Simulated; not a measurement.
# ThAs, a composed functional: a self-consistent calculation at fixed positions

Program: an electronic-structure code (development build), plane waves with its own PAW datasets. The cell is a known structure type with other elements put in, at an estimated volume, with no exact symmetry. It was generated, and needn't be a real material.

## Input

Lengths are in Å, energies in eV and positions fractional. Keys for the starting density, mixing and convergence are left out.

```yaml
crystal:
  lattice:
    - [0.0235219, 3.11335304, 3.14407054]
    - [3.07229516, 0.02745768, 3.14013475]
    - [3.0237844, 3.06090751, 0.07596844]
  atoms:
    - { symbol: Th, position: [0.00703, 0.986752, 0.006906] }
    - { symbol: As, position: [0.499396, 0.502357, 0.506514] }
kpoints:
  mp_grid: { grid: [5, 5, 5], shift: [0.5, 0.5, 0.0] }
magnetization:
  spin_polarized: false
scf:
  occupations: { method: cold, width: 0.0106 }
  lower_state_search: "off"
hamiltonian:
  pseudopotentials: { kind: paw }
  xc: { exchange: { rpw86: 0.19, rpbe: 0.81 }, correlation: pbe }
basis:
  ecutwfc: 420
```

## Result

- Free energy: -18136.4713 eV per cell, -9068.2356 eV per atom (its zero depends on the PAW datasets)
- Energy extrapolated to zero smearing: -18136.4713 eV per cell
- Valence electrons: 27
- k-points at the start of the run: 63
- Spin: not polarised

Electrons near each atom are the smooth valence density's integral over a sphere (radii in Å: Th 1.40, As 1.40). The spheres may overlap, only waves up to 11 Å⁻¹ are summed, and the values aren't ionic charges.

| Atom | Electrons |
|---|---|
| Th 1 | 8.47 |
| As 2 | 14.24 |

Long-wave Fourier components of the smooth valence density, as its integral over the cell times exp(-iG·r), in electrons:

| h k l | d, Å | Re | Im |
|---|---|---|---|
| 1 1 1 | 3.594 | -6.07 | 0.57 |
| 1 0 0 | 3.558 | -6.10 | -0.27 |
| 0 1 0 | 3.553 | -6.11 | 0.60 |
| 0 0 1 | 3.478 | -6.13 | 0.24 |
| 1 1 0 | 3.103 | 14.4 | 0.04 |
| 1 0 1 | 3.072 | 14.2 | -0.73 |
| 0 1 1 | 3.036 | 14.0 | -0.41 |
| 2 1 1 | 2.212 | 9.51 | -0.46 |
| 1 2 1 | 2.196 | 9.39 | -0.40 |
| 1 -1 0 | 2.169 | 9.24 | -0.05 |
| 0 1 -1 | 2.155 | 9.16 | 0.39 |
| 1 1 2 | 2.150 | 9.10 | -0.78 |
| 1 0 -1 | 2.145 | 9.09 | 0.34 |
| 2 2 1 | 1.890 | -5.85 | 0.45 |

This state isn't known to be the ground state.
